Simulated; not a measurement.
# Fe2O6La2, PBEsol +U: a self-consistent calculation at fixed positions

Program: an electronic-structure code (development build), plane waves with its own PAW datasets. The cell is a known structure type with other elements put in, at an estimated volume. It was generated, and needn't be a real material.

## Input

Lengths are in Å, energies in eV and positions fractional. Keys for the starting density, mixing and convergence are left out.

```yaml
crystal:
  lattice:
    - [0.0, 3.92146354, 3.92146354]
    - [3.92146354, 0.0, 3.92146354]
    - [3.92146354, 3.92146354, 0.0]
  atoms:
    - { symbol: Fe, position: [0.0, 0.0, 0.0], spin: 5.0 }
    - { symbol: Fe, position: [0.5, 0.5, 0.5], spin: -5.0 }
    - { symbol: O, position: [0.75, 0.25, 0.25] }
    - { symbol: O, position: [0.25, 0.75, 0.75] }
    - { symbol: O, position: [0.25, 0.75, 0.25] }
    - { symbol: O, position: [0.75, 0.25, 0.75] }
    - { symbol: O, position: [0.25, 0.25, 0.75] }
    - { symbol: O, position: [0.75, 0.75, 0.25] }
    - { symbol: La, position: [0.25, 0.25, 0.25] }
    - { symbol: La, position: [0.75, 0.75, 0.75] }
kpoints:
  mp_grid: { grid: [4, 4, 4], shift: [0.0, 0.0, 0.0] }
magnetization:
  spin_polarized: true
scf:
  occupations: { method: gaussian, width: 0.0655 }
hamiltonian:
  pseudopotentials: { kind: paw }
  xc: pbesol
  hubbard:
    projectors: all-electron-ortho-atomic
    sites: [{ species: Fe, l: d, u_eff: 4.23 }]
basis:
  ecutwfc: 420
```

## Result

- Free energy: -24590.2553 eV per cell, -2459.0255 eV per atom (its zero depends on the PAW datasets)
- Energy extrapolated to zero smearing: -24590.2553 eV per cell
- Valence electrons: 90
- k-points at the start of the run: 8
- Spin: collinear
- Total spin moment of the cell: about 0.0 μB

Electrons near each atom are the smooth valence density's integral over a sphere (radii in Å: Fe 1.40, O 0.95, La 1.40). The spheres may overlap, only waves up to 11 Å⁻¹ are summed, and the values aren't ionic charges. The spin moments are the program's own, from other spheres that don't overlap.

| Atom | Electrons | Spin moment, μB |
|---|---|---|
| Fe 1 | 16.35 | 3.77 |
| Fe 2 | 16.35 | -3.77 |
| O 3 | 5.70 | 0.00 |
| O 4 | 5.70 | 0.00 |
| O 5 | 5.70 | 0.00 |
| O 6 | 5.70 | 0.00 |
| O 7 | 5.70 | 0.00 |
| O 8 | 5.70 | 0.00 |
| La 9 | 8.07 | 0.00 |
| La 10 | 8.07 | 0.00 |

Long-wave Fourier components of the smooth valence density, as its integral over the cell times exp(-iG·r), in electrons:

| h k l | d, Å | Re | Im |
|---|---|---|---|
| 0 1 1 | 3.921 | 24.1 | 0.00 |
| 1 0 1 | 3.921 | 24.1 | 0.00 |
| 1 1 0 | 3.921 | 24.1 | 0.00 |
| 0 1 -1 | 2.773 | 19.7 | 0.00 |
| 1 0 -1 | 2.773 | 19.7 | 0.00 |
| 1 1 2 | 2.773 | 19.7 | 0.00 |
| 1 2 1 | 2.773 | 19.7 | 0.00 |
| 1 -1 0 | 2.773 | 19.7 | 0.00 |
| 2 1 1 | 2.773 | 19.7 | 0.00 |
| 0 0 2 | 2.264 | -6.98 | 0.00 |
| 0 2 0 | 2.264 | -6.98 | 0.00 |
| 2 0 0 | 2.264 | -6.98 | 0.00 |
| 2 2 2 | 2.264 | -6.98 | 0.00 |
| 0 2 2 | 1.961 | 36.5 | 0.00 |

This state isn't known to be the ground state.
